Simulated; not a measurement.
# N3Er3Ge2Ni, PBE: a self-consistent calculation at fixed positions

Program: an electronic-structure code (development build), plane waves with its own PAW datasets. The cell is a known structure type with other elements put in, at an estimated volume. It was generated, and needn't be a real material.

## Input

Lengths are in Å, energies in eV and positions fractional. Keys for the starting density, mixing and convergence are left out.

```yaml
crystal:
  lattice:
    - [6.63035779, 0.0, 0.0]
    - [0.0, 6.63035779, 0.0]
    - [0.0, 0.0, 3.96641966]
  atoms:
    - { symbol: "N", position: [0.2268, 0.0, 0.5] }
    - { symbol: "N", position: [0.7732, 0.7732, 0.5] }
    - { symbol: "N", position: [0.0, 0.2268, 0.5] }
    - { symbol: Er, position: [0.5963, 0.0, 0.0], spin: 3.0 }
    - { symbol: Er, position: [0.4037, 0.4037, 0.0], spin: -3.0 }
    - { symbol: Er, position: [0.0, 0.5963, 0.0], spin: 3.0 }
    - { symbol: Ge, position: [0.33333, 0.66667, 0.5] }
    - { symbol: Ge, position: [0.66667, 0.33333, 0.5] }
    - { symbol: Ni, position: [0.0, 0.0, 0.0], spin: -2.0 }
kpoints:
  mp_grid: { grid: [3, 3, 5], shift: [0.0, 0.0, 0.5] }
magnetization:
  spin_polarized: true
scf:
  occupations: { method: fermi_dirac }
hamiltonian:
  pseudopotentials: { kind: paw }
  xc: pbe
basis:
  ecutwfc: 420
```

## Result

- Free energy: -51837.0063 eV per cell, -5759.6674 eV per atom (its zero depends on the PAW datasets)
- Energy extrapolated to zero smearing: -51836.7495 eV per cell
- Valence electrons: 127
- k-points at the start of the run: 12
- Spin: collinear
- Total spin moment of the cell: about 2.2 μB

Electrons near each atom are the smooth valence density's integral over a sphere (radii in Å: N 1.02, Er 1.40, Ge 1.40, Ni 1.38). The spheres may overlap, only waves up to 11 Å⁻¹ are summed, and the values aren't ionic charges. The spin moments are the program's own, from other spheres that don't overlap.

| Atom | Electrons | Spin moment, μB |
|---|---|---|
| N 1 | 4.33 | -0.05 |
| N 2 | 4.39 | -0.04 |
| N 3 | 4.33 | -0.05 |
| Er 4 | 19.87 | 2.54 |
| Er 5 | 20.25 | -2.49 |
| Er 6 | 19.87 | 2.54 |
| Ge 7 | 12.95 | 0.01 |
| Ge 8 | 12.95 | 0.01 |
| Ni 9 | 17.17 | -0.30 |

Long-wave Fourier components of the smooth valence density, as its integral over the cell times exp(-iG·r), in electrons:

| h k l | d, Å | Re | Im |
|---|---|---|---|
| 0 1 0 | 6.630 | -2.69 | 0.04 |
| 1 0 0 | 6.630 | -2.69 | 0.04 |
| 1 1 0 | 4.688 | 13.5 | 30.2 |
| 1 -1 0 | 4.688 | -1.86 | 0.00 |
| 0 0 1 | 3.966 | 31.4 | 0.00 |
| 0 1 1 | 3.404 | 9.90 | 0.00 |
| 0 1 -1 | 3.404 | 9.90 | 0.00 |
| 1 0 1 | 3.404 | 9.90 | 0.00 |
| 1 0 -1 | 3.404 | 9.90 | 0.00 |
| 0 2 0 | 3.315 | 26.8 | 0.08 |
| 2 0 0 | 3.315 | 26.8 | 0.08 |
| 1 1 1 | 3.028 | -22.0 | 35.9 |
| 1 1 -1 | 3.028 | -22.0 | 35.9 |
| 1 -1 1 | 3.028 | 9.43 | 0.00 |

A later search on this cell and these settings reached a state 4.2 meV per atom lower, so the state above isn't the ground state. An open f shell has many self-consistent states, and a run often ends in a higher one.
